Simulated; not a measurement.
# Au2SrSi2, r2SCAN: a self-consistent calculation at fixed positions

Program: an electronic-structure code (development build), plane waves with its own PAW datasets. The cell is strained, with displaced atoms. It was generated, and needn't be a real material.

## Input

Lengths are in Å, energies in eV and positions fractional. Keys for the starting density, mixing and convergence are left out.

```yaml
crystal:
  lattice:
    - [0.009423, 4.376175, -0.003551]
    - [4.352902, 0.009423, -0.005534]
    - [2.187583, 2.196919, -5.070794]
  atoms:
    - { symbol: Au, position: [0.765109, 0.232698, 0.489064] }
    - { symbol: Au, position: [0.227946, 0.745298, 0.509281] }
    - { symbol: Sr, position: [0.993595, 0.994525, 0.014309] }
    - { symbol: Si, position: [0.35773, 0.363761, 0.270449] }
    - { symbol: Si, position: [0.622294, 0.619756, 0.744926] }
kpoints:
  mp_grid: { grid: [5, 5, 4], shift: [0.5, 0.0, 0.5] }
magnetization:
  spin_polarized: false
scf:
  occupations: { method: fermi_dirac }
  lower_state_search: "off"
hamiltonian:
  pseudopotentials: { kind: paw }
  xc: r2scan
basis:
  ecutwfc: 500
```

## Result

- Free energy: -31162.4647 eV per cell, -6232.4929 eV per atom (its zero depends on the PAW datasets)
- Energy extrapolated to zero smearing: -31162.4352 eV per cell
- Valence electrons: 56
- k-points at the start of the run: 50
- Spin: not polarised

Electrons near each atom are the smooth valence density's integral over a sphere (radii in Å: Au 1.40, Sr 1.40, Si 1.40). The spheres may overlap, only waves up to 11 Å⁻¹ are summed, and the values aren't ionic charges.

| Atom | Electrons |
|---|---|
| Au 1 | 18.15 |
| Au 2 | 18.14 |
| Sr 3 | 8.09 |
| Si 4 | 3.60 |
| Si 5 | 3.50 |

Long-wave Fourier components of the smooth valence density, as the integral over the cell of the density times exp(-iG·r), in electrons:

| h k l | d, Å | Re | Im |
|---|---|---|---|
| 0 0 1 | 5.066 | -24.8 | -0.81 |
| 1 0 1 | 4.020 | 1.95 | -0.39 |
| 1 0 0 | 4.015 | 6.86 | 0.15 |
| 0 1 1 | 4.003 | 0.61 | -0.58 |
| 0 1 0 | 3.996 | 4.55 | 0.15 |
| 1 1 1 | 3.093 | -16.9 | -2.24 |
| 1 -1 0 | 3.079 | -16.7 | 1.19 |
| 1 0 2 | 2.676 | 4.77 | -0.59 |
| 0 1 2 | 2.672 | 8.47 | -0.34 |
| 1 0 -1 | 2.672 | 1.22 | 0.57 |
| 0 1 -1 | 2.665 | 5.45 | 0.63 |
| 1 1 2 | 2.643 | 24.3 | 1.69 |
| 1 1 0 | 2.636 | 24.3 | 2.15 |
| 1 -1 -1 | 2.632 | 23.8 | -0.70 |

This state isn't known to be the ground state.
